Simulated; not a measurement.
# Lu2I2O2, PBE: a self-consistent calculation at fixed positions

Program: an electronic-structure code (development build), plane waves with its own PAW datasets. The cell is disordered. It was generated, and needn't be a real material.

## Input

Lengths are in Å, energies in eV and positions fractional. Keys for the starting density, mixing and convergence are left out.

```yaml
crystal:
  lattice:
    - [5.342596, 0.22313, -0.46849]
    - [-0.975744, 5.559739, 0.450553]
    - [0.478994, -0.356212, 5.017574]
  atoms:
    - { symbol: Lu, position: [0.888064, 0.817831, 0.328173] }
    - { symbol: Lu, position: [0.357086, 0.617382, 0.742203] }
    - { symbol: I, position: [0.435117, 0.097533, 0.112682] }
    - { symbol: I, position: [0.809535, 0.288215, 0.681529] }
    - { symbol: O, position: [0.86698, 0.305114, 0.178469] }
    - { symbol: O, position: [0.061614, 0.980557, 0.831651] }
kpoints:
  mp_grid: { grid: [4, 3, 4], shift: [0.5, 0.5, 0.0] }
magnetization:
  spin_polarized: false
scf:
  occupations: { method: gaussian, width: 0.0932 }
  lower_state_search: "off"
hamiltonian:
  pseudopotentials: { kind: paw }
  xc: pbe
basis:
  ecutwfc: 420
```

## Result

- Free energy: -45622.0236 eV per cell, -7603.6706 eV per atom (its zero depends on the PAW datasets)
- Energy extrapolated to zero smearing: -45622.0133 eV per cell
- Valence electrons: 96
- k-points at the start of the run: 24
- Spin: not polarised

Electrons near each atom are the smooth valence density's integral over a sphere (radii in Å: Lu 1.40, I 1.40, O 0.95). The spheres may overlap, only waves up to 11 Å⁻¹ are summed, and the values aren't ionic charges.

| Atom | Electrons |
|---|---|
| Lu 1 | 22.57 |
| Lu 2 | 22.59 |
| I 3 | 15.03 |
| I 4 | 15.01 |
| O 5 | 5.42 |
| O 6 | 5.45 |

Long-wave Fourier components of the smooth valence density, as its integral over the cell times exp(-iG·r), in electrons:

| h k l | d, Å | Re | Im |
|---|---|---|---|
| 0 1 0 | 5.609 | 4.87 | 7.81 |
| 1 0 0 | 5.317 | 4.09 | 6.59 |
| 0 0 1 | 5.053 | -1.30 | 5.80 |
| 1 -1 0 | 4.154 | -2.69 | 1.68 |
| 0 1 -1 | 3.765 | 3.57 | 13.1 |
| 0 1 1 | 3.743 | 11.0 | -35.1 |
| 1 0 1 | 3.670 | 5.08 | -25.0 |
| 1 0 -1 | 3.655 | -29.8 | 0.04 |
| 1 1 0 | 3.618 | 18.6 | 11.0 |
| 1 -1 1 | 3.221 | -35.1 | -18.9 |
| 1 -1 -1 | 3.197 | 20.5 | 8.66 |
| 1 1 -1 | 2.943 | -22.0 | -42.3 |
| 1 1 1 | 2.940 | 9.21 | 30.2 |
| 0 2 0 | 2.804 | -13.5 | -4.69 |

This state isn't known to be the ground state.
